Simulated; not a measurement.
# Sr3Sb4Li4, r2SCAN: a self-consistent calculation at fixed positions

Program: an electronic-structure code (development build), plane waves with its own PAW datasets. The cell is strained, with displaced atoms. It was generated, and needn't be a real material.

## Input

Lengths are in Å, energies in eV and positions fractional. Keys for the starting density, mixing and convergence are left out.

```yaml
crystal:
  lattice:
    - [0.007668, 4.737304, 0.049336]
    - [-0.229456, 0.075824, 7.126426]
    - [7.796446, 2.343185, -3.78085]
  atoms:
    - { symbol: Sr, position: [0.511025, 0.987342, 9.4e-05] }
    - { symbol: Sb, position: [0.011167, 0.363517, 0.00334] }
    - { symbol: Sb, position: [0.001958, 0.689741, 0.96667] }
    - { symbol: Sb, position: [0.304525, 0.167908, 0.43415] }
    - { symbol: Sb, position: [0.639414, 0.796106, 0.587649] }
    - { symbol: Sr, position: [0.358404, 0.618227, 0.272331] }
    - { symbol: Sr, position: [0.692695, 0.314691, 0.733593] }
    - { symbol: Li, position: [0.714971, 0.395235, 0.390384] }
    - { symbol: Li, position: [0.202875, 0.024368, 0.666838] }
    - { symbol: Li, position: [0.85433, 0.97729, 0.343908] }
    - { symbol: Li, position: [0.204389, 0.662736, 0.625264] }
kpoints:
  mp_grid: { grid: [4, 3, 3], shift: [0.5, 0.5, 0.0] }
magnetization:
  spin_polarized: false
scf:
  occupations: { method: fermi_dirac, width: 0.0356 }
  lower_state_search: "off"
hamiltonian:
  pseudopotentials: { kind: paw }
  xc: r2scan
basis:
  ecutwfc: 500
```

## Result

- Free energy: -37490.3841 eV per cell, -3408.2167 eV per atom (its zero depends on the PAW datasets)
- Energy extrapolated to zero smearing: -37490.3841 eV per cell
- Valence electrons: 102
- k-points at the start of the run: 18
- Spin: not polarised

Electrons near each atom are the smooth valence density's integral over a sphere (radii in Å: Sr 1.40, Sb 1.40, Li 1.40). The spheres may overlap, only waves up to 11 Å⁻¹ are summed, and the values aren't ionic charges.

| Atom | Electrons |
|---|---|
| Sr 1 | 8.09 |
| Sb 2 | 13.43 |
| Sb 3 | 13.43 |
| Sb 4 | 13.33 |
| Sb 5 | 13.43 |
| Sr 6 | 8.08 |
| Sr 7 | 8.12 |
| Li 8 | 2.81 |
| Li 9 | 3.10 |
| Li 10 | 2.81 |
| Li 11 | 2.99 |

Long-wave Fourier components of the smooth valence density, as its integral over the cell times exp(-iG·r), in electrons:

| h k l | d, Å | Re | Im |
|---|---|---|---|
| 0 0 1 | 7.666 | 2.42 | 4.60 |
| 0 1 -1 | 6.617 | -10.5 | 0.45 |
| 0 1 0 | 6.302 | -2.51 | 2.73 |
| 1 0 1 | 4.531 | 11.9 | 3.79 |
| 1 0 0 | 4.520 | 0.68 | -1.80 |
| 0 1 -2 | 4.282 | -7.46 | 2.59 |
| 0 1 1 | 4.031 | -15.6 | 2.80 |
| 1 1 0 | 3.982 | -22.2 | -3.35 |
| 1 -1 1 | 3.905 | -21.2 | -5.36 |
| 0 0 2 | 3.833 | 25.5 | 2.69 |
| 1 1 -1 | 3.581 | -4.96 | 9.01 |
| 0 2 -1 | 3.557 | 17.8 | 16.8 |
| 1 -1 2 | 3.535 | 9.69 | -1.54 |
| 1 1 1 | 3.488 | -1.49 | 4.92 |

This state isn't known to be the ground state.
